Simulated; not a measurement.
# MgNa3F6, a composed functional: a self-consistent calculation at fixed positions

Program: an electronic-structure code (development build), plane waves with its own PAW datasets. The cell is a known structure type with other elements put in, at an estimated volume. It was generated, and needn't be a real material.

## Input

Lengths are in Å, energies in eV and positions fractional. Keys for the starting density, mixing and convergence are left out.

```yaml
crystal:
  lattice:
    - [0.0, 5.675633, 0.0]
    - [2.840842, -2.837816, 4.015142]
    - [2.840842, 2.837816, -4.015142]
  atoms:
    - { symbol: Mg, position: [0.0, 0.0, 0.0] }
    - { symbol: Na, position: [0.5, 0.5, 0.5] }
    - { symbol: Na, position: [0.7501, 0.2501, 0.7499] }
    - { symbol: Na, position: [0.2499, 0.7499, 0.2501] }
    - { symbol: F, position: [0.2186, 0.2186, 0.7814] }
    - { symbol: F, position: [0.7814, 0.7814, 0.2186] }
    - { symbol: F, position: [0.216, 0.2335, 0.2335] }
    - { symbol: F, position: [0.784, 0.7665, 0.7665] }
    - { symbol: F, position: [0.784, 0.2335, 0.2335] }
    - { symbol: F, position: [0.216, 0.7665, 0.7665] }
kpoints:
  mp_grid: { grid: [2, 2, 2], shift: [0, 0, 0] }
magnetization:
  spin_polarized: false
scf:
  occupations: { method: cold, width: 0.0288 }
hamiltonian:
  pseudopotentials: { kind: paw }
  xc:
    exchange: pbe
    correlation: pbe
    exx: [{ coeff: 0.249, omega: 0.582 }, { coeff: 0.039 }]
basis:
  ecutwfc: 420
```

## Result

The hybrid ran on the mesh above. Its free energy and density were then corrected to a 4×4×4 mesh, by adding the change that a PBE run showed between the two meshes.

- Free energy: -11239.1433 eV per cell, -1123.9143 eV per atom (its zero depends on the PAW datasets)
- Valence electrons: 79
- k-points at the start of the run: 5
- Spin: not polarised

Electrons near each atom are the smooth valence density's integral over a sphere (radii in Å: Mg 1.40, Na 1.40, F 0.96). The spheres may overlap, only waves up to 11 Å⁻¹ are summed, and the values aren't ionic charges.

| Atom | Electrons |
|---|---|
| Mg 1 | 12.41 |
| Na 2 | 8.57 |
| Na 3 | 8.07 |
| Na 4 | 8.07 |
| F 5 | 6.74 |
| F 6 | 6.74 |
| F 7 | 6.72 |
| F 8 | 6.72 |
| F 9 | 6.72 |
| F 10 | 6.72 |

Long-wave Fourier components of the smooth valence density, as its integral over the cell times exp(-iG·r), in electrons:

| h k l | d, Å | Re | Im |
|---|---|---|---|
| 0 1 0 | 4.638 | 5.77 | 0.00 |
| 0 0 1 | 4.638 | 5.77 | 0.00 |
| 1 -1 1 | 4.635 | 8.62 | 0.00 |
| 1 0 0 | 4.635 | 8.62 | 0.00 |
| 1 -1 0 | 4.015 | 13.8 | 0.00 |
| 1 0 1 | 4.015 | 13.8 | 0.00 |
| 0 1 -1 | 4.015 | 14.1 | 0.00 |
| 0 1 1 | 2.841 | 16.3 | 0.00 |
| 1 -2 1 | 2.839 | 17.1 | 0.00 |
| 1 1 0 | 2.839 | 17.1 | 0.00 |
| 1 -1 2 | 2.839 | 17.1 | 0.00 |
| 1 0 -1 | 2.839 | 17.1 | 0.00 |
| 2 -1 1 | 2.838 | 17.7 | 0.00 |
| 1 0 2 | 2.422 | -1.66 | 0.00 |

This state isn't known to be the ground state.
